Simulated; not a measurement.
# RhO3La, PBEsol +U: a self-consistent calculation at fixed positions

Program: an electronic-structure code (development build), plane waves with its own PAW datasets. The cell is a known structure type with other elements put in, at an estimated volume. It was generated, and needn't be a real material.

## Input

Lengths are in Å, energies in eV and positions fractional. Keys for the starting density, mixing and convergence are left out.

```yaml
crystal:
  lattice:
    - [4.20509847, 0.0, 0.0]
    - [0.0, 4.20509847, 0.0]
    - [0.0, 0.0, 4.20509847]
  atoms:
    - { symbol: Rh, position: [0.0, 0.0, 0.0], spin: 1.0 }
    - { symbol: O, position: [0.5, 0.0, 0.0] }
    - { symbol: O, position: [0.0, 0.5, 0.0] }
    - { symbol: O, position: [0.0, 0.0, 0.5] }
    - { symbol: La, position: [0.5, 0.5, 0.5] }
kpoints:
  mp_grid: { grid: [4, 4, 4], shift: [0.5, 0.5, 0.5] }
magnetization:
  spin_polarized: true
scf:
  occupations: { method: fermi_dirac }
hamiltonian:
  pseudopotentials: { kind: paw }
  xc: pbesol
  hubbard:
    sites: [{ species: Rh, l: d, u_eff: 1.78 }]
    projectors: all-electron-ortho-atomic
basis:
  ecutwfc: 420
```

## Result

- Free energy: -14182.4056 eV per cell, -2836.4811 eV per atom (its zero depends on the PAW datasets)
- Energy extrapolated to zero smearing: -14182.3982 eV per cell
- Valence electrons: 46
- k-points at the start of the run: 4
- Spin: collinear, with every site's spin moment under 0.01 μB

Electrons near each atom are the smooth valence density's integral over a sphere (radii in Å: Rh 1.40, O 0.95, La 1.40). The spheres may overlap, only waves up to 11 Å⁻¹ are summed, and the values aren't ionic charges.

| Atom | Electrons |
|---|---|
| Rh 1 | 16.29 |
| O 2 | 5.55 |
| O 3 | 5.55 |
| O 4 | 5.55 |
| La 5 | 7.94 |

Eigenvalues of the Hubbard occupation matrices (spin up; spin down):

- Rh 1 4d: 0.40 0.40 0.98 0.98 0.98; 0.40 0.40 0.98 0.98 0.98

Long-wave Fourier components of the smooth valence density, as the integral over the cell of the density times exp(-iG·r), in electrons:

| h k l | d, Å | Re | Im |
|---|---|---|---|
| 0 0 1 | 4.205 | 12.2 | 0.00 |
| 0 1 0 | 4.205 | 12.2 | 0.00 |
| 1 0 0 | 4.205 | 12.2 | 0.00 |
| 0 1 1 | 2.974 | 9.90 | 0.00 |
| 0 1 -1 | 2.974 | 9.90 | 0.00 |
| 1 0 1 | 2.974 | 9.90 | 0.00 |
| 1 0 -1 | 2.974 | 9.90 | 0.00 |
| 1 1 0 | 2.974 | 9.90 | 0.00 |
| 1 -1 0 | 2.974 | 9.90 | 0.00 |
| 1 1 1 | 2.428 | -5.19 | 0.00 |
| 1 1 -1 | 2.428 | -5.19 | 0.00 |
| 1 -1 1 | 2.428 | -5.19 | 0.00 |
| 1 -1 -1 | 2.428 | -5.19 | 0.00 |
| 0 0 2 | 2.103 | 18.3 | 0.00 |

This state isn't known to be the ground state.
